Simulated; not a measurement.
# Ce2PbSnS4, r2SCAN: a self-consistent calculation at fixed positions

Program: an electronic-structure code (development build), plane waves with its own PAW datasets. The cell is a known structure type with other elements put in, at an estimated volume. It was generated, and needn't be a real material.

## Input

Lengths are in Å, energies in eV and positions fractional. Keys for the starting density, mixing and convergence are left out.

```yaml
crystal:
  lattice:
    - [-3.51917378, 3.51917378, 4.21164739]
    - [3.51917378, -3.51917378, 4.21164739]
    - [3.51917378, 3.51917378, -4.21164739]
  atoms:
    - { symbol: Ce, position: [0.75, 0.25, 0.5], spin: 1.0 }
    - { symbol: Ce, position: [0.25, 0.75, 0.5], spin: 1.0 }
    - { symbol: Pb, position: [0.5, 0.5, 0.0] }
    - { symbol: Sn, position: [0.0, 0.0, 0.0] }
    - { symbol: S, position: [0.34781, 0.34781, 0.38182] }
    - { symbol: S, position: [0.65219, 0.03401, 0.0] }
    - { symbol: S, position: [0.96599, 0.96599, 0.61818] }
    - { symbol: S, position: [0.03401, 0.65219, 0.0] }
kpoints:
  mp_grid: { grid: [4, 4, 4], shift: [0.5, 0.5, 0.5] }
magnetization:
  spin_polarized: true
scf:
  occupations: { method: fermi_dirac }
hamiltonian:
  pseudopotentials: { kind: paw }
  xc: r2scan
basis:
  ecutwfc: 500
```

## Result

- Free energy: -34768.3890 eV per cell, -4346.0486 eV per atom (its zero depends on the PAW datasets)
- Energy extrapolated to zero smearing: -34768.2842 eV per cell
- Valence electrons: 76
- k-points at the start of the run: 32 (the crystal's symmetry wasn't imposed)
- Spin: collinear
- Total spin moment of the cell: about 2.5 μB

Electrons near each atom are the smooth valence density's integral over a sphere (radii in Å: Ce 1.40, Pb 1.40, Sn 1.40, S 1.32). The spheres may overlap, only waves up to 11 Å⁻¹ are summed, and the values aren't ionic charges. The spin moments are the program's own, from other spheres that don't overlap.

| Atom | Electrons | Spin moment, μB |
|---|---|---|
| Ce 1 | 9.44 | 1.03 |
| Ce 2 | 9.44 | 1.03 |
| Pb 3 | 11.88 | -0.08 |
| Sn 4 | 12.67 | 0.01 |
| S 5 | 5.55 | -0.01 |
| S 6 | 5.55 | -0.01 |
| S 7 | 5.55 | 0.00 |
| S 8 | 5.55 | 0.00 |

Long-wave Fourier components of the smooth valence density, as its integral over the cell times exp(-iG·r), in electrons:

| h k l | d, Å | Re | Im |
|---|---|---|---|
| 0 1 0 | 5.401 | 3.92 | 0.00 |
| 0 1 -1 | 5.401 | 3.92 | 0.00 |
| 1 0 0 | 5.401 | 3.93 | 0.00 |
| 1 0 -1 | 5.401 | 3.92 | 0.00 |
| 0 0 1 | 4.977 | 7.95 | 0.01 |
| 1 -1 0 | 4.977 | 7.95 | -0.01 |
| 1 1 -1 | 4.212 | -0.36 | 0.00 |
| 1 -1 1 | 3.519 | 19.5 | 0.00 |
| 1 -1 -1 | 3.519 | 19.5 | 0.01 |
| 0 2 -1 | 3.215 | 26.2 | -9.64 |
| 1 1 0 | 3.215 | 26.2 | 9.61 |
| 1 1 -2 | 3.215 | 26.2 | 9.64 |
| 2 0 -1 | 3.215 | 26.2 | -9.61 |
| 1 -2 1 | 2.949 | -0.82 | 5.54 |

This state isn't known to be the ground state. An open f shell has many self-consistent states, and a run often ends in a higher one.
